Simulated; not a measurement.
# Sc3SnSi, a composed functional: a self-consistent calculation at fixed positions

Program: an electronic-structure code (development build), plane waves with its own PAW datasets. The cell is a known structure type with other elements put in, at an estimated volume, with no exact symmetry. It was generated, and needn't be a real material.

## Input

Lengths are in Å, energies in eV and positions fractional. Keys for the starting density, mixing and convergence are left out.

```yaml
crystal:
  lattice:
    - [4.62030277, -0.00381858, 0.00816403]
    - [-0.00381858, 4.52110268, -0.04374416]
    - [0.00816403, -0.04374416, 4.73359296]
  atoms:
    - { symbol: Sc, position: [0.015221, 0.496718, 0.501873] }
    - { symbol: Sc, position: [0.495291, 0.0009, 0.51808] }
    - { symbol: Sc, position: [0.504151, 0.502714, 0.012248] }
    - { symbol: Sn, position: [0.98424, 0.992919, 0.00488] }
    - { symbol: Si, position: [0.497954, 0.497431, 0.50384] }
kpoints:
  mp_grid: { grid: [4, 4, 4], shift: [0.5, 0.0, 0.5] }
magnetization:
  spin_polarized: false
scf:
  occupations: { method: fermi_dirac, width: 0.0179 }
  lower_state_search: "off"
hamiltonian:
  pseudopotentials: { kind: paw }
  xc: { exchange: b88, correlation: lyp }
basis:
  ecutwfc: 420
```

## Result

- Free energy: -13105.4827 eV per cell, -2621.0965 eV per atom (its zero depends on the PAW datasets)
- Energy extrapolated to zero smearing: -13105.4800 eV per cell
- Valence electrons: 51
- k-points at the start of the run: 32
- Spin: not polarised

Electrons near each atom are the smooth valence density's integral over a sphere (radii in Å: Sc 1.40, Sn 1.40, Si 1.40). The spheres may overlap, only waves up to 11 Å⁻¹ are summed, and the values aren't ionic charges.

| Atom | Electrons |
|---|---|
| Sc 1 | 9.93 |
| Sc 2 | 9.99 |
| Sc 3 | 9.85 |
| Sn 4 | 12.36 |
| Si 5 | 4.50 |

Long-wave Fourier components of the smooth valence density, as its integral over the cell times exp(-iG·r), in electrons:

| h k l | d, Å | Re | Im |
|---|---|---|---|
| 0 0 1 | 4.733 | -0.15 | 0.14 |
| 1 0 0 | 4.620 | -0.23 | 0.20 |
| 0 1 0 | 4.521 | -0.14 | 0.36 |
| 1 0 1 | 3.312 | 3.75 | 1.48 |
| 1 0 -1 | 3.300 | 3.59 | 2.44 |
| 0 1 -1 | 3.300 | 3.69 | -0.20 |
| 0 1 1 | 3.239 | 3.65 | 1.62 |
| 1 -1 0 | 3.234 | 3.57 | 0.97 |
| 1 1 0 | 3.229 | 3.45 | 1.36 |
| 1 -1 1 | 2.690 | 23.8 | -1.50 |
| 1 1 -1 | 2.681 | 23.6 | 1.83 |
| 1 1 1 | 2.654 | 23.4 | -0.89 |
| 1 -1 -1 | 2.650 | 23.4 | 1.23 |
| 0 0 2 | 2.366 | 21.8 | -2.42 |

This state isn't known to be the ground state.
